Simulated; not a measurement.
# EuSi2Al2, a composed functional: a self-consistent calculation at fixed positions

Program: an electronic-structure code (development build), plane waves with its own PAW datasets. The cell is strained, with displaced atoms. It was generated, and needn't be a real material.

## Input

Lengths are in Å, energies in eV and positions fractional. Keys for the starting density, mixing and convergence are left out.

```yaml
crystal:
  lattice:
    - [2.076203, 3.562253, 0.013332]
    - [-2.008753, 3.523311, 0.005715]
    - [0.013226, 0.019093, 7.118782]
  atoms:
    - { symbol: Eu, position: [0.930624, 0.077612, 0.015508], spin: 7.0 }
    - { symbol: Si, position: [0.324214, 0.264112, 0.262217] }
    - { symbol: Si, position: [0.697461, 0.603503, 0.744858] }
    - { symbol: Al, position: [0.329935, 0.330009, 0.637301] }
    - { symbol: Al, position: [0.653783, 0.660701, 0.378751] }
kpoints:
  mp_grid: { grid: [3, 3, 2], shift: [0, 0, 0] }
magnetization:
  spin_polarized: true
scf:
  occupations: { method: fermi_dirac }
hamiltonian:
  pseudopotentials: { kind: paw }
  xc:
    exchange: pbe
    correlation: pbe
    exx: { coeff: 0.328, omega: 0.132 }
basis:
  ecutwfc: 420
```

## Result

The hybrid ran on the mesh above. Its free energy and density were then corrected to a 5×5×3 mesh, by adding the change that a PBE run showed between the two meshes.

- Free energy: -11119.0432 eV per cell, -2223.8086 eV per atom (its zero depends on the PAW datasets)
- Valence electrons: 31
- k-points at the start of the run: 10
- Spin: collinear
- Total spin moment of the cell: about 6.9 μB

Electrons near each atom are the smooth valence density's integral over a sphere (radii in Å: Eu 1.40, Si 1.40, Al 1.40). The spheres may overlap, only waves up to 11 Å⁻¹ are summed, and the values aren't ionic charges. The spin moments are the program's own, from other spheres that don't overlap.

| Atom | Electrons | Spin moment, μB |
|---|---|---|
| Eu 1 | 15.01 | 6.80 |
| Si 2 | 3.60 | -0.03 |
| Si 3 | 3.59 | -0.03 |
| Al 4 | 2.17 | 0.00 |
| Al 5 | 2.21 | 0.00 |

Long-wave Fourier components of the smooth valence density, as its integral over the cell times exp(-iG·r), in electrons:

| h k l | d, Å | Re | Im |
|---|---|---|---|
| 0 0 1 | 7.119 | 11.6 | -1.31 |
| 1 0 0 | 3.568 | 7.86 | 4.81 |
| 0 0 2 | 3.559 | 7.43 | -2.00 |
| 1 1 0 | 3.542 | 8.33 | -1.41 |
| 0 1 0 | 3.510 | 7.45 | -5.96 |
| 1 0 1 | 3.197 | 8.51 | 3.65 |
| 1 0 -1 | 3.182 | 11.1 | 5.06 |
| 1 1 1 | 3.178 | 11.8 | -0.80 |
| 1 1 -1 | 3.165 | 9.55 | -0.08 |
| 0 1 -1 | 3.148 | 11.2 | -2.88 |
| 0 1 1 | 3.147 | 7.63 | -6.54 |
| 1 0 2 | 2.527 | 8.39 | 1.91 |
| 1 1 2 | 2.518 | 8.88 | -1.82 |
| 1 0 -2 | 2.513 | 7.22 | 4.88 |

This state isn't known to be the ground state.
